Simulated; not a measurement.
# H12B4, a composed functional: a self-consistent calculation at fixed positions

Program: an electronic-structure code (development build), plane waves with its own PAW datasets. The cell is a known structure type with other elements put in, at an estimated volume, with no exact symmetry. It was generated, and needn't be a real material.

## Input

Lengths are in Å, energies in eV and positions fractional. Keys for the starting density, mixing and convergence are left out.

```yaml
crystal:
  lattice:
    - [4.52298566, -0.00167908, 0.05942077]
    - [-0.00247873, 6.69501482, -0.12026835]
    - [-1.4975399, -0.10198795, 5.30002522]
  atoms:
    - { symbol: H, position: [0.208671, 0.507822, 0.79565] }
    - { symbol: H, position: [0.307025, 0.997381, 0.68643] }
    - { symbol: H, position: [0.803896, 0.509102, 0.188288] }
    - { symbol: H, position: [0.702214, 0.99137, 0.308271] }
    - { symbol: H, position: [0.11568, 0.379491, 0.470426] }
    - { symbol: H, position: [0.38663, 0.874744, 0.024576] }
    - { symbol: H, position: [0.870434, 0.622961, 0.526431] }
    - { symbol: H, position: [0.620398, 0.129831, 0.98727] }
    - { symbol: H, position: [0.79412, 0.339256, 0.660736] }
    - { symbol: H, position: [0.698596, 0.862951, 0.823279] }
    - { symbol: H, position: [0.210945, 0.64361, 0.327605] }
    - { symbol: H, position: [0.310477, 0.14107, 0.173522] }
    - { symbol: B, position: [0.004603, 0.467803, 0.632284] }
    - { symbol: B, position: [0.476969, 0.954924, 0.844277] }
    - { symbol: B, position: [0.998842, 0.539465, 0.370598] }
    - { symbol: B, position: [0.509021, 0.043917, 0.147066] }
kpoints:
  mp_grid: { grid: [4, 3, 4], shift: [0.5, 0.5, 0.5] }
magnetization:
  spin_polarized: false
scf:
  occupations: { method: fermi_dirac }
  lower_state_search: "off"
hamiltonian:
  pseudopotentials: { kind: paw }
  xc: { exchange: r2scan, correlation: pbe }
basis:
  ecutwfc: 500
```

## Result

- Free energy: -818.5697 eV per cell, -51.1606 eV per atom (its zero depends on the PAW datasets)
- Energy extrapolated to zero smearing: -818.5697 eV per cell
- Valence electrons: 24
- k-points at the start of the run: 24
- Spin: not polarised

Electrons near each atom are the smooth valence density's integral over a sphere (radii in Å: H 0.66, B 1.15). The spheres may overlap, only waves up to 11 Å⁻¹ are summed, and the values aren't ionic charges.

| Atom | Electrons |
|---|---|
| H 1 | 0.85 |
| H 2 | 0.93 |
| H 3 | 0.82 |
| H 4 | 0.84 |
| H 5 | 0.82 |
| H 6 | 0.79 |
| H 7 | 0.81 |
| H 8 | 0.76 |
| H 9 | 0.71 |
| H 10 | 0.80 |
| H 11 | 0.75 |
| H 12 | 0.84 |
| B 13 | 3.79 |
| B 14 | 3.64 |
| B 15 | 3.82 |
| B 16 | 3.72 |

Long-wave Fourier components of the smooth valence density, as its integral over the cell times exp(-iG·r), in electrons:

| h k l | d, Å | Re | Im |
|---|---|---|---|
| 0 1 0 | 6.691 | 0.01 | 0.20 |
| 0 0 1 | 5.316 | -0.58 | -0.02 |
| 1 0 0 | 4.369 | -0.21 | -0.14 |
| 0 1 -1 | 4.240 | 7.08 | -0.11 |
| 0 1 1 | 4.089 | 6.48 | -0.03 |
| 1 0 -1 | 3.909 | -7.21 | -0.01 |
| 1 -1 0 | 3.676 | -10.2 | -0.05 |
| 1 1 0 | 3.640 | -9.77 | 0.06 |
| 1 1 -1 | 3.402 | -1.52 | -0.21 |
| 1 -1 -1 | 3.349 | 1.95 | -0.07 |
| 0 2 0 | 3.346 | 8.24 | -0.23 |
| 1 0 1 | 3.014 | -5.07 | -0.01 |
| 0 2 -1 | 2.880 | 3.65 | -0.06 |
| 0 2 1 | 2.785 | -4.27 | -0.05 |

This state isn't known to be the ground state.
